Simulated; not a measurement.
# Ge6CuSm2, PBE: a self-consistent calculation at fixed positions

Program: an electronic-structure code (development build), plane waves with its own PAW datasets. The cell is a known structure type with other elements put in, then strained and with its atoms displaced. It was generated, and needn't be a real material.

## Input

Lengths are in Å, energies in eV and positions fractional. Keys for the starting density, mixing and convergence are left out.

```yaml
crystal:
  lattice:
    - [-4.21053, 0.068785, -0.032558]
    - [0.071141, -4.26012, -0.017528]
    - [0.050469, 2.174846, 10.841991]
  atoms:
    - { symbol: Ge, position: [0.529036, 0.113858, 0.250676] }
    - { symbol: Ge, position: [0.512833, 0.565178, 0.100419] }
    - { symbol: Cu, position: [0.490692, 0.235681, 0.464878] }
    - { symbol: Ge, position: [0.992019, 0.263143, 0.556059] }
    - { symbol: Ge, position: [0.490828, 0.905262, 0.797087] }
    - { symbol: Sm, position: [0.995537, 0.996569, 0.00052] }
    - { symbol: Ge, position: [0.028694, 0.387585, 0.782702] }
    - { symbol: Sm, position: [0.987232, 0.675145, 0.331481] }
    - { symbol: Ge, position: [0.489255, 0.783127, 0.567093] }
kpoints:
  mp_grid: { grid: [4, 4, 2], shift: [0.5, 0.5, 0.5] }
magnetization:
  spin_polarized: false
scf:
  occupations: { method: methfessel_paxton, width: 0.0489 }
  lower_state_search: "off"
hamiltonian:
  pseudopotentials: { kind: paw }
  xc: pbe
basis:
  ecutwfc: 420
```

## Result

- Free energy: -48877.6478 eV per cell, -5430.8498 eV per atom (its zero depends on the PAW datasets)
- Energy extrapolated to zero smearing: -48877.6493 eV per cell
- Valence electrons: 135
- k-points at the start of the run: 16
- Spin: not polarised

Electrons near each atom are the smooth valence density's integral over a sphere (radii in Å: Ge 1.40, Cu 1.40, Sm 1.40). The spheres may overlap, only waves up to 11 Å⁻¹ are summed, and the values aren't ionic charges.

| Atom | Electrons |
|---|---|
| Ge 1 | 13.04 |
| Ge 2 | 12.85 |
| Cu 3 | 19.02 |
| Ge 4 | 13.07 |
| Ge 5 | 12.81 |
| Sm 6 | 13.68 |
| Ge 7 | 12.79 |
| Sm 8 | 13.72 |
| Ge 9 | 12.98 |

Long-wave Fourier components of the smooth valence density, as the integral over the cell of the density times exp(-iG·r), in electrons:

| h k l | d, Å | Re | Im |
|---|---|---|---|
| 0 0 1 | 10.832 | -17.8 | -2.41 |
| 0 0 2 | 5.416 | 9.35 | 1.38 |
| 1 0 0 | 4.208 | -16.5 | 0.38 |
| 0 1 -1 | 4.185 | 2.67 | 13.0 |
| 0 1 0 | 4.171 | 7.90 | -10.2 |
| 1 0 -1 | 3.944 | 5.30 | -9.76 |
| 1 0 1 | 3.902 | 16.7 | 11.9 |
| 0 1 -2 | 3.682 | 0.33 | -16.8 |
| 0 1 1 | 3.654 | 3.26 | 17.8 |
| 0 0 3 | 3.611 | -18.1 | -4.75 |
| 1 0 -2 | 3.349 | -3.35 | -11.0 |
| 1 0 2 | 3.298 | -0.64 | 9.89 |
| 0 1 -3 | 3.050 | 5.91 | 2.48 |
| 0 1 2 | 3.024 | 6.26 | -2.92 |

This state isn't known to be the ground state. Spin polarisation was switched off, and a magnetic state may lie much lower.
